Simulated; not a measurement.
# Hg2Ir2, r2SCAN: a self-consistent calculation at fixed positions

Program: an electronic-structure code (development build), plane waves with its own PAW datasets. The cell is a known structure type with other elements put in, at an estimated volume. It was generated, and needn't be a real material.

## Input

Lengths are in Å, energies in eV and positions fractional. Keys for the starting density, mixing and convergence are left out.

```yaml
crystal:
  lattice:
    - [4.085261, 0.0, 0.0]
    - [-2.042631, 3.537942, 0.0]
    - [0.0, 0.0, 5.245629]
  atoms:
    - { symbol: Hg, position: [0.0, 0.0, 0.0] }
    - { symbol: Hg, position: [0.0, 0.0, 0.5] }
    - { symbol: Ir, position: [0.3333, 0.6667, 0.25] }
    - { symbol: Ir, position: [0.6666, 0.3333, 0.75] }
kpoints:
  mp_grid: { grid: [5, 5, 4], shift: [0.0, 0.0, 0.5] }
magnetization:
  spin_polarized: false
scf:
  occupations: { method: fermi_dirac }
  lower_state_search: "off"
hamiltonian:
  pseudopotentials: { kind: paw }
  xc: r2scan
basis:
  ecutwfc: 500
```

## Result

- Free energy: -51548.1701 eV per cell, -12887.0425 eV per atom (its zero depends on the PAW datasets)
- Energy extrapolated to zero smearing: -51548.0912 eV per cell
- Valence electrons: 74
- k-points at the start of the run: 18
- Spin: not polarised

Electrons near each atom are the smooth valence density's integral over a sphere (radii in Å: Hg 1.40, Ir 1.40). The spheres may overlap, only waves up to 11 Å⁻¹ are summed, and the values aren't ionic charges.

| Atom | Electrons |
|---|---|
| Hg 1 | 19.02 |
| Hg 2 | 19.02 |
| Ir 3 | 15.85 |
| Ir 4 | 15.85 |

Long-wave Fourier components of the smooth valence density, as its integral over the cell times exp(-iG·r), in electrons:

| h k l | d, Å | Re | Im |
|---|---|---|---|
| 0 1 0 | 3.538 | 16.6 | 0.00 |
| 1 0 0 | 3.538 | 16.6 | 0.00 |
| 1 -1 0 | 3.538 | 16.6 | 0.00 |
| 0 1 1 | 2.933 | 16.8 | 0.00 |
| 0 1 -1 | 2.933 | -16.8 | 0.00 |
| 1 0 1 | 2.933 | -16.8 | -0.01 |
| 1 0 -1 | 2.933 | 16.8 | 0.01 |
| 1 -1 1 | 2.933 | 16.8 | 0.01 |
| 1 -1 -1 | 2.933 | -16.8 | -0.01 |
| 0 0 2 | 2.623 | 4.77 | 0.00 |
| 0 1 2 | 2.107 | 23.0 | 0.00 |
| 0 1 -2 | 2.107 | 23.0 | 0.00 |
| 1 0 2 | 2.107 | 23.0 | 0.00 |
| 1 0 -2 | 2.107 | 23.0 | 0.00 |

This state isn't known to be the ground state.
